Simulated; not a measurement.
# CaAg2Ge2, PBE: a self-consistent calculation at fixed positions

Program: an electronic-structure code (development build), plane waves with its own PAW datasets. The cell is a known structure type with other elements put in, at an estimated volume. It was generated, and needn't be a real material.

## Input

Lengths are in Å, energies in eV and positions fractional. Keys for the starting density, mixing and convergence are left out.

```yaml
crystal:
  lattice:
    - [0.0, 4.433362, 0.0]
    - [4.433362, 0.0, 0.0]
    - [2.216681, 2.216681, -5.118881]
  atoms:
    - { symbol: Ca, position: [0.0, 0.0, 0.0] }
    - { symbol: Ag, position: [0.75, 0.25, 0.5] }
    - { symbol: Ag, position: [0.25, 0.75, 0.5] }
    - { symbol: Ge, position: [0.379, 0.379, 0.242] }
    - { symbol: Ge, position: [0.621, 0.621, 0.758] }
kpoints:
  mp_grid: { grid: [5, 5, 4], shift: [0.0, 0.0, 0.0] }
magnetization:
  spin_polarized: false
scf:
  occupations: { method: fermi_dirac }
  lower_state_search: "off"
hamiltonian:
  pseudopotentials: { kind: paw }
  xc: pbe
basis:
  ecutwfc: 420
```

## Result

- Free energy: -25589.3049 eV per cell, -5117.8610 eV per atom (its zero depends on the PAW datasets)
- Energy extrapolated to zero smearing: -25589.2742 eV per cell
- Valence electrons: 76
- k-points at the start of the run: 33
- Spin: not polarised

Electrons near each atom are the smooth valence density's integral over a sphere (radii in Å: Ca 1.40, Ag 1.40, Ge 1.40). The spheres may overlap, only waves up to 11 Å⁻¹ are summed, and the values aren't ionic charges.

| Atom | Electrons |
|---|---|
| Ca 1 | 8.36 |
| Ag 2 | 18.24 |
| Ag 3 | 18.24 |
| Ge 4 | 13.08 |
| Ge 5 | 13.08 |

Long-wave Fourier components of the smooth valence density, as its integral over the cell times exp(-iG·r), in electrons:

| h k l | d, Å | Re | Im |
|---|---|---|---|
| 0 0 1 | 5.119 | -23.6 | 0.00 |
| 0 1 0 | 4.068 | -9.35 | 0.00 |
| 0 1 1 | 4.068 | -9.34 | 0.00 |
| 1 0 0 | 4.068 | -9.35 | 0.00 |
| 1 0 1 | 4.068 | -9.34 | 0.00 |
| 1 1 1 | 3.135 | -0.46 | 0.00 |
| 1 -1 0 | 3.135 | -0.47 | 0.00 |
| 0 1 2 | 2.704 | 16.9 | 0.00 |
| 0 1 -1 | 2.704 | 16.9 | 0.00 |
| 1 0 2 | 2.704 | 16.9 | 0.00 |
| 1 0 -1 | 2.704 | 16.9 | 0.00 |
| 1 1 0 | 2.673 | 28.9 | 0.00 |
| 1 1 2 | 2.673 | 28.9 | 0.00 |
| 1 -1 1 | 2.673 | 28.9 | 0.00 |

This state isn't known to be the ground state.
